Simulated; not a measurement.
# Ca2As4Mg4, a composed functional: a self-consistent calculation at fixed positions

Program: an electronic-structure code (development build), plane waves with its own PAW datasets. The cell is a crystal's, with a point defect. It was generated, and needn't be a real material.

## Input

Lengths are in Å, energies in eV and positions fractional. Keys for the starting density, mixing and convergence are left out.

```yaml
crystal:
  lattice:
    - [6.680417, 3.805278, -0.061263]
    - [-2.103072, 3.590966, -0.121586]
    - [2.338223, 3.496081, 7.170156]
  atoms:
    - { symbol: Ca, position: [0.015713, 0.050279, 0.000934] }
    - { symbol: Ca, position: [0.493131, 0.507297, 0.9568] }
    - { symbol: As, position: [0.341669, 0.608958, 0.621105] }
    - { symbol: Mg, position: [0.885342, 0.197877, 0.590855] }
    - { symbol: Mg, position: [0.129135, 0.776324, 0.38242] }
    - { symbol: Mg, position: [0.665016, 0.386882, 0.370367] }
    - { symbol: As, position: [0.058004, 0.355476, 0.251229] }
    - { symbol: As, position: [0.564714, 0.887324, 0.259516] }
    - { symbol: Mg, position: [0.477713, 0.184617, 0.728103] }
    - { symbol: As, position: [0.998987, 0.615398, 0.713361] }
kpoints:
  mp_grid: { grid: [3, 5, 3], shift: [0.0, 0.5, 0.5] }
magnetization:
  spin_polarized: false
scf:
  occupations: { method: fermi_dirac, width: 0.0475 }
  lower_state_search: "off"
hamiltonian:
  pseudopotentials: { kind: paw }
  xc:
    exchange: { pbe: { weight: 1.0, kappa: 1.029, mu: 0.2664 } }
    correlation: lda
basis:
  ecutwfc: 420
```

## Result

- Free energy: -31160.4711 eV per cell, -3116.0471 eV per atom (its zero depends on the PAW datasets)
- Energy extrapolated to zero smearing: -31160.4607 eV per cell
- Valence electrons: 120
- k-points at the start of the run: 23
- Spin: not polarised

Electrons near each atom are the smooth valence density's integral over a sphere (radii in Å: Ca 1.40, As 1.40, Mg 1.40). The spheres may overlap, only waves up to 11 Å⁻¹ are summed, and the values aren't ionic charges.

| Atom | Electrons |
|---|---|
| Ca 1 | 8.45 |
| Ca 2 | 8.45 |
| As 3 | 14.25 |
| Mg 4 | 9.21 |
| Mg 5 | 9.22 |
| Mg 6 | 9.16 |
| As 7 | 14.43 |
| As 8 | 14.19 |
| Mg 9 | 9.38 |
| As 10 | 14.38 |

Long-wave Fourier components of the smooth valence density, as the integral over the cell of the density times exp(-iG·r), in electrons:

| h k l | d, Å | Re | Im |
|---|---|---|---|
| 0 0 1 | 7.252 | -19.1 | -1.21 |
| 1 0 0 | 6.839 | 5.84 | -6.13 |
| 1 0 1 | 6.746 | 4.98 | 0.91 |
| 1 0 -1 | 4.123 | -9.30 | 1.55 |
| 1 0 2 | 4.062 | -6.23 | -5.14 |
| 0 1 0 | 4.057 | -15.7 | -0.63 |
| 0 1 1 | 3.937 | 7.06 | -14.6 |
| 2 0 1 | 3.843 | -26.6 | -0.03 |
| 1 -1 0 | 3.676 | -16.3 | 12.8 |
| 1 1 1 | 3.637 | -30.1 | 5.69 |
| 0 0 2 | 3.626 | -24.5 | -5.40 |
| 2 0 0 | 3.419 | 39.0 | -10.4 |
| 2 0 2 | 3.373 | 11.2 | 12.4 |
| 1 -1 1 | 3.336 | 35.5 | 1.04 |

This state isn't known to be the ground state.
